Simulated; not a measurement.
# NaF, a composed functional: a self-consistent calculation at fixed positions

Program: an electronic-structure code (development build), plane waves with its own PAW datasets. The cell matches entry 9007457 of the Crystallography Open Database, at 1.015 times its volume per atom.

## Input

Lengths are in Å, energies in eV and positions fractional. Keys for the starting density, mixing and convergence are left out.

```yaml
crystal:
  lattice:
    - [0.0, 2.32853049, 2.32853049]
    - [2.32853049, 0.0, 2.32853049]
    - [2.32853049, 2.32853049, 0.0]
  atoms:
    - { symbol: Na, position: [0.0, 0.0, 0.0] }
    - { symbol: F, position: [0.5, 0.5, 0.5] }
kpoints:
  mp_grid: { grid: [7, 7, 7], shift: [0.0, 0.0, 0.0] }
magnetization:
  spin_polarized: false
scf:
  occupations: { method: cold, width: 0.1125 }
  lower_state_search: "off"
hamiltonian:
  pseudopotentials: { kind: paw }
  xc: { exchange: r2scan, correlation: pbe }
basis:
  ecutwfc: 500
```

## Result

- Free energy: -2301.3698 eV per cell, -1150.6849 eV per atom (its zero depends on the PAW datasets)
- Energy extrapolated to zero smearing: -2301.3698 eV per cell
- Valence electrons: 16
- k-points at the start of the run: 20
- Spin: not polarised

Electrons near each atom are the smooth valence density's integral over a sphere (radii in Å: Na 1.40, F 0.96). The spheres may overlap, only waves up to 11 Å⁻¹ are summed, and the values aren't ionic charges.

| Atom | Electrons |
|---|---|
| Na 1 | 8.41 |
| F 2 | 6.77 |

Long-wave Fourier components of the smooth valence density, as its integral over the cell times exp(-iG·r), in electrons:

| h k l | d, Å | Re | Im |
|---|---|---|---|
| 0 0 1 | 2.689 | 1.14 | 0.00 |
| 0 1 0 | 2.689 | 1.14 | 0.00 |
| 1 0 0 | 2.689 | 1.14 | 0.00 |
| 1 1 1 | 2.689 | 1.14 | 0.00 |
| 0 1 1 | 2.329 | 10.6 | 0.00 |
| 1 0 1 | 2.329 | 10.6 | 0.00 |
| 1 1 0 | 2.329 | 10.6 | 0.00 |
| 0 1 -1 | 1.647 | 7.56 | 0.00 |
| 1 0 -1 | 1.647 | 7.56 | 0.00 |
| 1 1 2 | 1.647 | 7.56 | 0.00 |
| 1 -1 0 | 1.647 | 7.56 | 0.00 |
| 1 2 1 | 1.647 | 7.56 | 0.00 |
| 2 1 1 | 1.647 | 7.56 | 0.00 |
| 0 1 2 | 1.404 | 1.34 | 0.00 |

This state isn't known to be the ground state.
